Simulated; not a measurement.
# Ce2H2Ge2Co2SmB6, RPBE: a self-consistent calculation at fixed positions

Program: an electronic-structure code (development build), plane waves with its own PAW datasets. The cell is a stack of two films. It was generated, and needn't be a real material.

## Input

Lengths are in Å, energies in eV and positions fractional. Keys for the starting density, mixing and convergence are left out.

```yaml
crystal:
  lattice:
    - [4.124076, 0.007832, 0.003475]
    - [-0.007832, -4.127425, 0.031842]
    - [0.010699, -0.098053, 12.503362]
  atoms:
    - { symbol: Ce, position: [0.683336, 0.291301, 0.357524] }
    - { symbol: Ce, position: [0.197823, 0.833827, 0.14494] }
    - { symbol: H, position: [0.230457, 0.35198, 0.255951] }
    - { symbol: H, position: [0.743678, 0.859878, 0.248216] }
    - { symbol: Ge, position: [0.702437, 0.380475, 0.045225] }
    - { symbol: Ge, position: [0.226936, 0.799095, 0.464732] }
    - { symbol: Co, position: [0.728542, 0.850765, 0.544421] }
    - { symbol: Co, position: [0.157174, 0.332158, 0.535574] }
    - { symbol: Sm, position: [0.09168, 0.339298, 0.874396] }
    - { symbol: B, position: [0.891305, 0.874815, 0.697778] }
    - { symbol: B, position: [0.317531, 0.849324, 0.698612] }
    - { symbol: B, position: [0.517164, 0.842112, 0.789597] }
    - { symbol: B, position: [0.559316, 0.824556, 0.922163] }
    - { symbol: B, position: [0.59605, 0.16124, 0.694499] }
    - { symbol: B, position: [0.566778, 0.576951, 0.691084] }
kpoints:
  mp_grid: { grid: [5, 4, 2], shift: [0.0, 0.0, 0.5] }
magnetization:
  spin_polarized: false
scf:
  occupations: { method: fermi_dirac, width: 0.0898 }
  lower_state_search: "off"
hamiltonian:
  pseudopotentials: { kind: paw }
  xc: rpbe
total_charge: 1
basis:
  ecutwfc: 420
```

## Result

- Free energy: -41269.9056 eV per cell, -2751.3270 eV per atom (its zero depends on the PAW datasets)
- Energy extrapolated to zero smearing: -41269.4141 eV per cell
- Valence electrons: 121
- k-points at the start of the run: 20
- Spin: not polarised

Electrons near each atom are the smooth valence density's integral over a sphere (radii in Å: Ce 1.40, H 0.66, Ge 1.40, Co 1.39, Sm 1.40, B 1.15). The spheres may overlap, only waves up to 11 Å⁻¹ are summed, and the values aren't ionic charges.

| Atom | Electrons |
|---|---|
| Ce 1 | 9.25 |
| Ce 2 | 9.22 |
| H 3 | 0.66 |
| H 4 | 0.66 |
| Ge 5 | 12.90 |
| Ge 6 | 13.41 |
| Co 7 | 16.94 |
| Co 8 | 16.61 |
| Sm 9 | 13.63 |
| B 10 | 3.22 |
| B 11 | 3.86 |
| B 12 | 3.83 |
| B 13 | 2.60 |
| B 14 | 3.30 |
| B 15 | 3.53 |

Long-wave Fourier components of the smooth valence density, as its integral over the cell times exp(-iG·r), in electrons:

| h k l | d, Å | Re | Im |
|---|---|---|---|
| 0 0 1 | 12.502 | -22.5 | 7.67 |
| 0 0 2 | 6.251 | 34.8 | -5.98 |
| 0 0 3 | 4.167 | -24.6 | 3.91 |
| 0 1 0 | 4.127 | -3.78 | -2.29 |
| 1 0 0 | 4.124 | 6.45 | -2.11 |
| 0 1 1 | 3.937 | -11.5 | -14.1 |
| 1 0 1 | 3.918 | -0.77 | 10.6 |
| 1 0 -1 | 3.914 | -3.65 | 3.95 |
| 0 1 -1 | 3.901 | -13.9 | -14.3 |
| 0 1 2 | 3.469 | 5.25 | -5.42 |
| 1 0 2 | 3.445 | 13.8 | 3.59 |
| 1 0 -2 | 3.440 | -1.26 | -3.94 |
| 0 1 -2 | 3.420 | -15.0 | 4.54 |
| 0 0 4 | 3.126 | 9.71 | -16.6 |

This state isn't known to be the ground state.
